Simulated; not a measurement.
# Mg2Cl6IrBaO3, r2SCAN: a self-consistent calculation at fixed positions

Program: an electronic-structure code (development build), plane waves with its own PAW datasets. The cell is a stack of two films. It was generated, and needn't be a real material.

## Input

Lengths are in Å, energies in eV and positions fractional. Keys for the starting density, mixing and convergence are left out.

```yaml
crystal:
  lattice:
    - [6.52529, 0.175238, -0.079942]
    - [-0.110438, -4.166367, -0.000277]
    - [-0.128386, 0.000707, 10.511505]
  atoms:
    - { symbol: Mg, position: [0.661519, 0.25067, 0.093134] }
    - { symbol: Mg, position: [0.153248, 0.757735, 0.321687] }
    - { symbol: Cl, position: [0.001125, 0.232754, 0.455875] }
    - { symbol: Cl, position: [0.408881, 0.755781, 0.063026] }
    - { symbol: Cl, position: [0.070005, 0.270254, 0.127784] }
    - { symbol: Cl, position: [0.300301, 0.764957, 0.575158] }
    - { symbol: Cl, position: [0.414525, 0.239468, 0.326852] }
    - { symbol: Cl, position: [0.755819, 0.756413, 0.279496] }
    - { symbol: Ir, position: [0.260912, 0.467256, 0.748977] }
    - { symbol: Ba, position: [0.741093, 0.945975, 0.764928] }
    - { symbol: O, position: [0.506621, 0.447981, 0.888575] }
    - { symbol: O, position: [0.282152, 0.983869, 0.76756] }
    - { symbol: O, position: [0.001269, 0.404938, 0.889435] }
kpoints:
  mp_grid: { grid: [3, 4, 2], shift: [0.0, 0.5, 0.5] }
magnetization:
  spin_polarized: false
scf:
  occupations: { method: fermi_dirac, width: 0.0938 }
  lower_state_search: "off"
hamiltonian:
  pseudopotentials: { kind: paw }
  xc: r2scan
basis:
  ecutwfc: 500
```

## Result

- Free energy: -29977.0046 eV per cell, -2305.9234 eV per atom (its zero depends on the PAW datasets)
- Energy extrapolated to zero smearing: -29976.8793 eV per cell
- Valence electrons: 107
- k-points at the start of the run: 12
- Spin: not polarised

Electrons near each atom are the smooth valence density's integral over a sphere (radii in Å: Mg 1.40, Cl 1.28, Ir 1.40, Ba 1.40, O 0.95). The spheres may overlap, only waves up to 11 Å⁻¹ are summed, and the values aren't ionic charges.

| Atom | Electrons |
|---|---|
| Mg 1 | 8.56 |
| Mg 2 | 8.64 |
| Cl 3 | 6.19 |
| Cl 4 | 6.15 |
| Cl 5 | 6.14 |
| Cl 6 | 6.32 |
| Cl 7 | 6.21 |
| Cl 8 | 6.20 |
| Ir 9 | 15.73 |
| Ba 10 | 7.28 |
| O 11 | 5.46 |
| O 12 | 5.55 |
| O 13 | 5.38 |

Long-wave Fourier components of the smooth valence density, as its integral over the cell times exp(-iG·r), in electrons:

| h k l | d, Å | Re | Im |
|---|---|---|---|
| 0 0 1 | 10.509 | 8.37 | 5.83 |
| 1 0 0 | 6.517 | -2.50 | -21.2 |
| 1 0 -1 | 5.600 | -21.6 | 14.4 |
| 1 0 1 | 5.479 | 4.48 | 5.38 |
| 0 0 2 | 5.255 | -22.3 | 7.77 |
| 0 1 0 | 4.162 | -9.70 | -4.95 |
| 1 0 -2 | 4.140 | -3.14 | 4.91 |
| 1 0 2 | 4.043 | 3.86 | 16.8 |
| 0 1 -1 | 3.871 | -8.67 | -1.86 |
| 0 1 1 | 3.868 | -5.81 | -18.2 |
| 1 -1 0 | 3.596 | -7.24 | 12.1 |
| 0 0 3 | 3.503 | -0.45 | -18.8 |
| 1 1 0 | 3.426 | 6.91 | 7.25 |
| 1 -1 -1 | 3.415 | 13.0 | -2.10 |

This state isn't known to be the ground state.
